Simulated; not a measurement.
# BPt3La, PBE: a self-consistent calculation at fixed positions

Program: an electronic-structure code (development build), plane waves with its own PAW datasets. The cell is a known structure type with other elements put in, then strained and with its atoms displaced. It was generated, and needn't be a real material.

## Input

Lengths are in Å, energies in eV and positions fractional. Keys for the starting density, mixing and convergence are left out.

```yaml
crystal:
  lattice:
    - [4.214098, -0.032945, 0.078458]
    - [-0.032945, 4.313012, -0.076697]
    - [0.078458, -0.076697, 4.336617]
  atoms:
    - { symbol: B, position: [0.526207, 0.483715, 0.454274] }
    - { symbol: Pt, position: [0.028298, 0.497434, 0.52318] }
    - { symbol: Pt, position: [0.475017, 0.007497, 0.48067] }
    - { symbol: Pt, position: [0.525177, 0.513981, 0.944651] }
    - { symbol: La, position: [0.027901, 0.996322, 0.944858] }
kpoints:
  mp_grid: { grid: [4, 4, 4], shift: [0.5, 0.5, 0.0] }
magnetization:
  spin_polarized: false
scf:
  occupations: { method: fermi_dirac }
  lower_state_search: "off"
hamiltonian:
  pseudopotentials: { kind: paw }
  xc: pbe
basis:
  ecutwfc: 420
```

## Result

- Free energy: -43977.5913 eV per cell, -8795.5183 eV per atom (its zero depends on the PAW datasets)
- Energy extrapolated to zero smearing: -43977.5471 eV per cell
- Valence electrons: 68
- k-points at the start of the run: 32
- Spin: not polarised

Electrons near each atom are the smooth valence density's integral over a sphere (radii in Å: B 1.15, Pt 1.40, La 1.40). The spheres may overlap, only waves up to 11 Å⁻¹ are summed, and the values aren't ionic charges.

| Atom | Electrons |
|---|---|
| B 1 | 3.37 |
| Pt 2 | 17.32 |
| Pt 3 | 17.26 |
| Pt 4 | 17.24 |
| La 5 | 8.47 |

Long-wave Fourier components of the smooth valence density, as the integral over the cell of the density times exp(-iG·r), in electrons:

| h k l | d, Å | Re | Im |
|---|---|---|---|
| 0 0 1 | 4.332 | -10.3 | 6.77 |
| 0 1 0 | 4.311 | -9.40 | 0.28 |
| 1 0 0 | 4.212 | -9.35 | -3.22 |
| 0 1 -1 | 3.111 | -4.74 | 6.81 |
| 1 0 1 | 3.076 | -5.24 | 5.43 |
| 1 -1 0 | 3.034 | -5.26 | -2.13 |
| 0 1 1 | 3.004 | -5.63 | -2.99 |
| 1 1 0 | 2.991 | -5.71 | -2.79 |
| 1 0 -1 | 2.966 | -4.85 | 3.37 |
| 1 -1 1 | 2.547 | 27.8 | 2.80 |
| 1 1 1 | 2.463 | 27.2 | 0.52 |
| 1 1 -1 | 2.460 | 26.1 | -6.08 |
| 1 -1 -1 | 2.428 | 26.4 | -4.01 |
| 0 0 2 | 2.166 | 21.5 | 5.88 |

This state isn't known to be the ground state.
